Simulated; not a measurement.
# Mo2O2Br2, ωPBEh: a self-consistent calculation at fixed positions

Program: an electronic-structure code (development build), plane waves with its own PAW datasets. The cell is a known structure type with other elements put in, then strained and with its atoms displaced. It was generated, and needn't be a real material.

## Input

Lengths are in Å, energies in eV and positions fractional. Keys for the starting density, mixing and convergence are left out.

```yaml
crystal:
  lattice:
    - [3.915144, 0.039385, 0.183721]
    - [0.032952, 3.345471, 0.081722]
    - [0.397594, 0.211385, 8.605405]
  atoms:
    - { symbol: Mo, position: [0.234136, 0.245378, 0.094111], spin: 2.0 }
    - { symbol: Mo, position: [0.743415, 0.759569, 0.895289], spin: 2.0 }
    - { symbol: O, position: [0.245323, 0.764326, 0.972378] }
    - { symbol: O, position: [0.757782, 0.257604, 0.036107] }
    - { symbol: Br, position: [0.232218, 0.765099, 0.319835] }
    - { symbol: Br, position: [0.765766, 0.247008, 0.679581] }
kpoints:
  mp_grid: { grid: [5, 5, 2], shift: [0, 0, 0] }
magnetization:
  spin_polarized: true
scf:
  occupations: { method: fermi_dirac }
hamiltonian:
  pseudopotentials: { kind: paw }
  xc: wpbeh
basis:
  ecutwfc: 420
```

## Result

- Free energy: -16616.6385 eV per cell, -2769.4397 eV per atom (its zero depends on the PAW datasets)
- Energy extrapolated to zero smearing: -16616.6377 eV per cell
- Valence electrons: 54
- k-points at the start of the run: 26
- Spin: collinear
- Total spin moment of the cell: about 4.0 μB

Electrons near each atom are the smooth valence density's integral over a sphere (radii in Å: Mo 1.40, O 0.95, Br 1.40). The spheres may overlap, only waves up to 11 Å⁻¹ are summed, and the values aren't ionic charges. The spin moments are the program's own, from other spheres that don't overlap.

| Atom | Electrons | Spin moment, μB |
|---|---|---|
| Mo 1 | 13.20 | 1.43 |
| Mo 2 | 12.98 | 0.60 |
| O 3 | 5.95 | 0.07 |
| O 4 | 5.91 | 0.12 |
| Br 5 | 6.23 | 0.06 |
| Br 6 | 6.26 | 0.02 |

Long-wave Fourier components of the smooth valence density, as its integral over the cell times exp(-iG·r), in electrons:

| h k l | d, Å | Re | Im |
|---|---|---|---|
| 0 0 1 | 8.570 | 26.7 | 0.33 |
| 0 0 2 | 4.285 | 10.1 | -0.05 |
| 1 0 0 | 3.902 | 1.79 | 0.05 |
| 1 0 1 | 3.682 | -15.2 | -1.20 |
| 1 0 -1 | 3.434 | 15.0 | 0.43 |
| 0 1 0 | 3.342 | 1.38 | -0.11 |
| 0 1 1 | 3.165 | -4.91 | -0.28 |
| 0 1 -1 | 3.065 | 6.15 | -0.40 |
| 1 0 2 | 3.027 | -6.66 | -2.21 |
| 0 0 3 | 2.857 | 7.87 | -0.95 |
| 1 0 -2 | 2.761 | 6.59 | -0.10 |
| 0 1 2 | 2.698 | -19.5 | -0.18 |
| 0 1 -2 | 2.576 | 18.6 | -1.21 |
| 1 1 0 | 2.559 | -0.89 | -1.48 |

A later search on this cell and these settings reached a state 107 meV per atom lower, so the state above isn't the ground state.
